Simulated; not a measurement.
# LaBi2H4I, r2SCAN0: a self-consistent calculation at fixed positions

Program: an electronic-structure code (development build), plane waves with its own PAW datasets. The cell is a known structure type with other elements put in, at an estimated volume. It was generated, and needn't be a real material.

## Input

Lengths are in Å, energies in eV and positions fractional. Keys for the starting density, mixing and convergence are left out.

```yaml
crystal:
  lattice:
    - [3.967444, 0.0, 0.0]
    - [0.0, 3.967444, 0.0]
    - [0.0, 0.0, 9.575016]
  atoms:
    - { symbol: La, position: [0.0, 0.0, 0.0] }
    - { symbol: Bi, position: [0.5, 0.5, 0.7344] }
    - { symbol: Bi, position: [0.5, 0.5, 0.2656] }
    - { symbol: H, position: [0.5, 0.0, 0.847] }
    - { symbol: H, position: [0.0, 0.5, 0.847] }
    - { symbol: H, position: [0.5, 0.0, 0.153] }
    - { symbol: H, position: [0.0, 0.5, 0.153] }
    - { symbol: I, position: [0.0, 0.0, 0.5] }
kpoints:
  mp_grid: { grid: [3, 3, 1], shift: [0, 0, 0] }
magnetization:
  spin_polarized: false
scf:
  occupations: { method: methfessel_paxton, width: 0.0953 }
hamiltonian:
  pseudopotentials: { kind: paw }
  xc: r2scan0
basis:
  ecutwfc: 500
```

## Result

The hybrid ran on the mesh above. Its free energy and density were then corrected to a 5×5×2 mesh, by adding the change that an r2SCAN run showed between the two meshes.

- Free energy: -38673.5924 eV per cell, -4834.1990 eV per atom (its zero depends on the PAW datasets)
- Valence electrons: 62
- k-points at the start of the run: 3
- Spin: not polarised

Electrons near each atom are the smooth valence density's integral over a sphere (radii in Å: La 1.40, Bi 1.40, H 0.66, I 1.40). The spheres may overlap, only waves up to 11 Å⁻¹ are summed, and the values aren't ionic charges.

| Atom | Electrons |
|---|---|
| La 1 | 8.13 |
| Bi 2 | 12.71 |
| Bi 3 | 12.71 |
| H 4 | 0.63 |
| H 5 | 0.63 |
| H 6 | 0.63 |
| H 7 | 0.63 |
| I 8 | 15.10 |

Long-wave Fourier components of the smooth valence density, as its integral over the cell times exp(-iG·r), in electrons:

| h k l | d, Å | Re | Im |
|---|---|---|---|
| 0 0 1 | 9.575 | -6.84 | 0.00 |
| 0 0 2 | 4.787 | -2.62 | 0.00 |
| 0 1 0 | 3.967 | -2.02 | 0.00 |
| 1 0 0 | 3.967 | -2.02 | 0.00 |
| 0 1 1 | 3.665 | -4.75 | 0.00 |
| 0 1 -1 | 3.665 | -4.75 | 0.00 |
| 1 0 1 | 3.665 | -4.75 | 0.00 |
| 1 0 -1 | 3.665 | -4.75 | 0.00 |
| 0 0 3 | 3.192 | -4.35 | 0.00 |
| 0 1 2 | 3.055 | 30.0 | 0.00 |
| 0 1 -2 | 3.055 | 30.0 | 0.00 |
| 1 0 2 | 3.055 | 30.0 | 0.00 |
| 1 0 -2 | 3.055 | 30.0 | 0.00 |
| 1 1 0 | 2.805 | 25.0 | 0.00 |

This state isn't known to be the ground state.
